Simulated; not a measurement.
# Si2Pt2Th, r2SCAN: a self-consistent calculation at fixed positions

Program: an electronic-structure code (development build), plane waves with its own PAW datasets. The cell is disordered. It was generated, and needn't be a real material.

## Input

Lengths are in Å, energies in eV and positions fractional. Keys for the starting density, mixing and convergence are left out.

```yaml
crystal:
  lattice:
    - [4.465522, -0.690454, -0.598325]
    - [1.225844, 3.701958, 0.028648]
    - [0.613573, -0.806408, 5.429998]
  atoms:
    - { symbol: Si, position: [0.017042, 0.93219, 0.781171] }
    - { symbol: Si, position: [0.742619, 0.143622, 0.127337] }
    - { symbol: Pt, position: [0.115557, 0.52284, 0.084689] }
    - { symbol: Pt, position: [0.1869, 0.053756, 0.386411] }
    - { symbol: Th, position: [0.574734, 0.496241, 0.675999] }
kpoints:
  mp_grid: { grid: [4, 5, 4], shift: [0.0, 0.0, 0.0] }
magnetization:
  spin_polarized: false
scf:
  occupations: { method: tetrahedron }
  lower_state_search: "off"
hamiltonian:
  pseudopotentials: { kind: paw }
  xc: r2scan
basis:
  ecutwfc: 500
```

## Result

- Free energy: -39598.5145 eV per cell, -7919.7029 eV per atom (its zero depends on the PAW datasets)
- Valence electrons: 56
- k-points at the start of the run: 42
- Spin: not polarised

Electrons near each atom are the smooth valence density's integral over a sphere (radii in Å: Si 1.40, Pt 1.40, Th 1.40). The spheres may overlap, only waves up to 11 Å⁻¹ are summed, and the values aren't ionic charges.

| Atom | Electrons |
|---|---|
| Si 1 | 3.90 |
| Si 2 | 3.55 |
| Pt 3 | 17.24 |
| Pt 4 | 17.24 |
| Th 5 | 8.60 |

Long-wave Fourier components of the smooth valence density, as its integral over the cell times exp(-iG·r), in electrons:

| h k l | d, Å | Re | Im |
|---|---|---|---|
| 0 0 1 | 5.497 | 0.34 | -9.69 |
| 1 0 0 | 4.496 | 12.2 | -17.4 |
| 0 1 0 | 3.829 | -3.50 | -3.29 |
| 1 0 1 | 3.511 | -5.81 | -8.56 |
| 1 0 -1 | 3.450 | 18.8 | 11.7 |
| 0 1 -1 | 3.297 | -12.8 | 8.59 |
| 1 1 0 | 3.184 | -0.73 | -3.23 |
| 0 1 1 | 3.007 | -17.3 | -0.47 |
| 1 1 -1 | 2.842 | -5.48 | 9.62 |
| 0 0 2 | 2.748 | 3.70 | -1.70 |
| 1 -1 0 | 2.704 | 0.97 | -3.21 |
| 1 1 1 | 2.677 | -7.89 | 20.0 |
| 1 -1 1 | 2.507 | -12.6 | 12.4 |
| 1 0 2 | 2.364 | 8.10 | -4.99 |

This state isn't known to be the ground state.
